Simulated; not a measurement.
# Ag2Ge2Pt2, PBE: a self-consistent calculation at fixed positions

Program: an electronic-structure code (development build), plane waves with its own PAW datasets. The cell is a known structure type with other elements put in, at an estimated volume. It was generated, and needn't be a real material.

## Input

Lengths are in Å, energies in eV and positions fractional. Keys for the starting density, mixing and convergence are left out.

```yaml
crystal:
  lattice:
    - [2.039122, 3.531862, 0.0]
    - [-2.039122, 3.531862, 0.0]
    - [0.0, 0.0, 7.507118]
  atoms:
    - { symbol: Ag, position: [0.3333, 0.3334, 0.25] }
    - { symbol: Ag, position: [0.6666, 0.6667, 0.75] }
    - { symbol: Ge, position: [0.3333, 0.3334, 0.75] }
    - { symbol: Ge, position: [0.6666, 0.6667, 0.25] }
    - { symbol: Pt, position: [0.0, 0.0, 0.0] }
    - { symbol: Pt, position: [0.0, 0.0, 0.5] }
kpoints:
  mp_grid: { grid: [5, 5, 3], shift: [0.0, 0.0, 0.0] }
magnetization:
  spin_polarized: false
scf:
  occupations: { method: fermi_dirac }
  lower_state_search: "off"
hamiltonian:
  pseudopotentials: { kind: paw }
  xc: pbe
basis:
  ecutwfc: 420
```

## Result

- Free energy: -48814.4109 eV per cell, -8135.7351 eV per atom (its zero depends on the PAW datasets)
- Energy extrapolated to zero smearing: -48814.3569 eV per cell
- Valence electrons: 102
- k-points at the start of the run: 18
- Spin: not polarised

Electrons near each atom are the smooth valence density's integral over a sphere (radii in Å: Ag 1.40, Ge 1.40, Pt 1.40). The spheres may overlap, only waves up to 11 Å⁻¹ are summed, and the values aren't ionic charges.

| Atom | Electrons |
|---|---|
| Ag 1 | 18.37 |
| Ag 2 | 18.37 |
| Ge 3 | 13.10 |
| Ge 4 | 13.10 |
| Pt 5 | 16.74 |
| Pt 6 | 16.74 |

Long-wave Fourier components of the smooth valence density, as its integral over the cell times exp(-iG·r), in electrons:

| h k l | d, Å | Re | Im |
|---|---|---|---|
| 0 0 2 | 3.754 | -24.4 | 0.00 |
| 0 1 0 | 3.532 | 0.36 | 0.01 |
| 1 0 0 | 3.532 | 0.36 | -0.01 |
| 1 1 0 | 3.532 | 0.37 | 0.00 |
| 0 1 1 | 3.196 | -5.52 | 0.00 |
| 0 1 -1 | 3.196 | 5.52 | 0.00 |
| 1 0 1 | 3.196 | -5.52 | 0.00 |
| 1 0 -1 | 3.196 | 5.52 | 0.00 |
| 1 1 1 | 3.196 | 5.52 | 0.00 |
| 1 1 -1 | 3.196 | -5.52 | 0.00 |
| 0 1 2 | 2.572 | 38.2 | -0.01 |
| 0 1 -2 | 2.572 | 38.2 | -0.01 |
| 1 0 2 | 2.572 | 38.2 | 0.01 |
| 1 0 -2 | 2.572 | 38.2 | 0.01 |

This state isn't known to be the ground state.
